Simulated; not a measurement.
# Te2Pd2Sr, PBE: a self-consistent calculation at fixed positions

Program: an electronic-structure code (development build), plane waves with its own PAW datasets. The cell is a known structure type with other elements put in, then strained and with its atoms displaced. It was generated, and needn't be a real material.

## Input

Lengths are in Å, energies in eV and positions fractional. Keys for the starting density, mixing and convergence are left out.

```yaml
crystal:
  lattice:
    - [0.004408, 4.654509, -0.001517]
    - [4.652526, 0.004408, -0.00081]
    - [2.329395, 2.331197, -5.320813]
  atoms:
    - { symbol: Te, position: [0.362358, 0.358652, 0.23595] }
    - { symbol: Te, position: [0.628777, 0.618842, 0.721437] }
    - { symbol: Pd, position: [0.784395, 0.190406, 0.508702] }
    - { symbol: Pd, position: [0.277032, 0.760781, 0.459101] }
    - { symbol: Sr, position: [0.953286, 0.974352, 0.016112] }
kpoints:
  mp_grid: { grid: [4, 4, 4], shift: [0.5, 0.5, 0.0] }
magnetization:
  spin_polarized: false
scf:
  occupations: { method: fermi_dirac }
  lower_state_search: "off"
hamiltonian:
  pseudopotentials: { kind: paw }
  xc: pbe
basis:
  ecutwfc: 420
```

## Result

- Free energy: -31452.5748 eV per cell, -6290.5150 eV per atom (its zero depends on the PAW datasets)
- Energy extrapolated to zero smearing: -31452.5475 eV per cell
- Valence electrons: 78
- k-points at the start of the run: 32
- Spin: not polarised

Electrons near each atom are the smooth valence density's integral over a sphere (radii in Å: Te 1.40, Pd 1.40, Sr 1.40). The spheres may overlap, only waves up to 11 Å⁻¹ are summed, and the values aren't ionic charges.

| Atom | Electrons |
|---|---|
| Te 1 | 14.34 |
| Te 2 | 14.33 |
| Pd 3 | 17.51 |
| Pd 4 | 17.45 |
| Sr 5 | 8.02 |

Long-wave Fourier components of the smooth valence density, as its integral over the cell times exp(-iG·r), in electrons:

| h k l | d, Å | Re | Im |
|---|---|---|---|
| 0 0 1 | 5.320 | -24.5 | -4.03 |
| 1 0 1 | 4.265 | -15.6 | -1.01 |
| 0 1 1 | 4.263 | -11.7 | -3.49 |
| 1 0 0 | 4.263 | -9.22 | 1.31 |
| 0 1 0 | 4.262 | -3.69 | 0.85 |
| 1 1 1 | 3.294 | -0.55 | 4.91 |
| 1 -1 0 | 3.287 | 2.38 | 8.10 |
| 1 0 2 | 2.822 | 23.9 | 4.20 |
| 0 1 2 | 2.821 | 14.8 | 3.51 |
| 1 0 -1 | 2.820 | 20.3 | -0.69 |
| 0 1 -1 | 2.820 | 9.30 | -0.16 |
| 1 1 2 | 2.801 | 25.6 | 4.55 |
| 1 1 0 | 2.800 | 24.0 | 0.84 |
| 1 -1 1 | 2.797 | 23.5 | -4.86 |

This state isn't known to be the ground state.
